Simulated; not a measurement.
# KCoF3, a composed functional: a self-consistent calculation at fixed positions

Program: an electronic-structure code (development build), plane waves with its own PAW datasets. The cell is a known structure type with other elements put in, at an estimated volume. It was generated, and needn't be a real material.

## Input

Lengths are in Å, energies in eV and positions fractional. Keys for the starting density, mixing and convergence are left out.

```yaml
crystal:
  lattice:
    - [3.905789, 0.0, 0.0]
    - [0.0, 3.905789, 0.0]
    - [0.0, 0.0, 3.905789]
  atoms:
    - { symbol: K, position: [0.5, 0.5, 0.5] }
    - { symbol: Co, position: [0.0, 0.0, 0.0], spin: 3.0 }
    - { symbol: F, position: [0.5, 0.0, 0.0] }
    - { symbol: F, position: [0.0, 0.5, 0.0] }
    - { symbol: F, position: [0.0, 0.0, 0.5] }
kpoints:
  mp_grid: { grid: [5, 5, 5], shift: [0, 0, 0] }
magnetization:
  spin_polarized: true
scf:
  occupations: { method: methfessel_paxton, width: 0.244 }
hamiltonian:
  pseudopotentials: { kind: paw }
  xc:
    exchange: hjs_pbesol
    correlation: pbesol
    exx: { coeff: 0.171, omega: 0.241 }
basis:
  ecutwfc: 420
```

## Result

- Free energy: -9028.6388 eV per cell, -1805.7278 eV per atom (its zero depends on the PAW datasets)
- Energy extrapolated to zero smearing: -9028.6388 eV per cell
- Valence electrons: 47
- k-points at the start of the run: 10
- Spin: collinear
- Total spin moment of the cell: about 3.0 μB

Electrons near each atom are the smooth valence density's integral over a sphere (radii in Å: K 1.40, Co 1.39, F 0.96). The spheres may overlap, only waves up to 11 Å⁻¹ are summed, and the values aren't ionic charges. The spin moments are the program's own, from other spheres that don't overlap.

| Atom | Electrons | Spin moment, μB |
|---|---|---|
| K 1 | 7.87 | 0.00 |
| Co 2 | 17.09 | 2.59 |
| F 3 | 6.79 | 0.07 |
| F 4 | 6.79 | 0.07 |
| F 5 | 6.79 | 0.07 |

Long-wave Fourier components of the smooth valence density, as its integral over the cell times exp(-iG·r), in electrons:

| h k l | d, Å | Re | Im |
|---|---|---|---|
| 0 0 1 | 3.906 | 13.8 | 0.00 |
| 0 1 0 | 3.906 | 13.8 | 0.00 |
| 1 0 0 | 3.906 | 13.8 | 0.00 |
| 0 1 1 | 2.762 | 11.3 | 0.00 |
| 0 1 -1 | 2.762 | 11.4 | 0.00 |
| 1 0 1 | 2.762 | 11.4 | 0.00 |
| 1 0 -1 | 2.762 | 11.3 | 0.00 |
| 1 1 0 | 2.762 | 11.3 | 0.00 |
| 1 -1 0 | 2.762 | 11.4 | 0.00 |
| 1 1 1 | 2.255 | -6.60 | 0.00 |
| 1 1 -1 | 2.255 | -6.60 | 0.00 |
| 1 -1 1 | 2.255 | -6.54 | 0.00 |
| 1 -1 -1 | 2.255 | -6.60 | 0.00 |
| 0 0 2 | 1.953 | 23.9 | 0.00 |

This state isn't known to be the ground state.
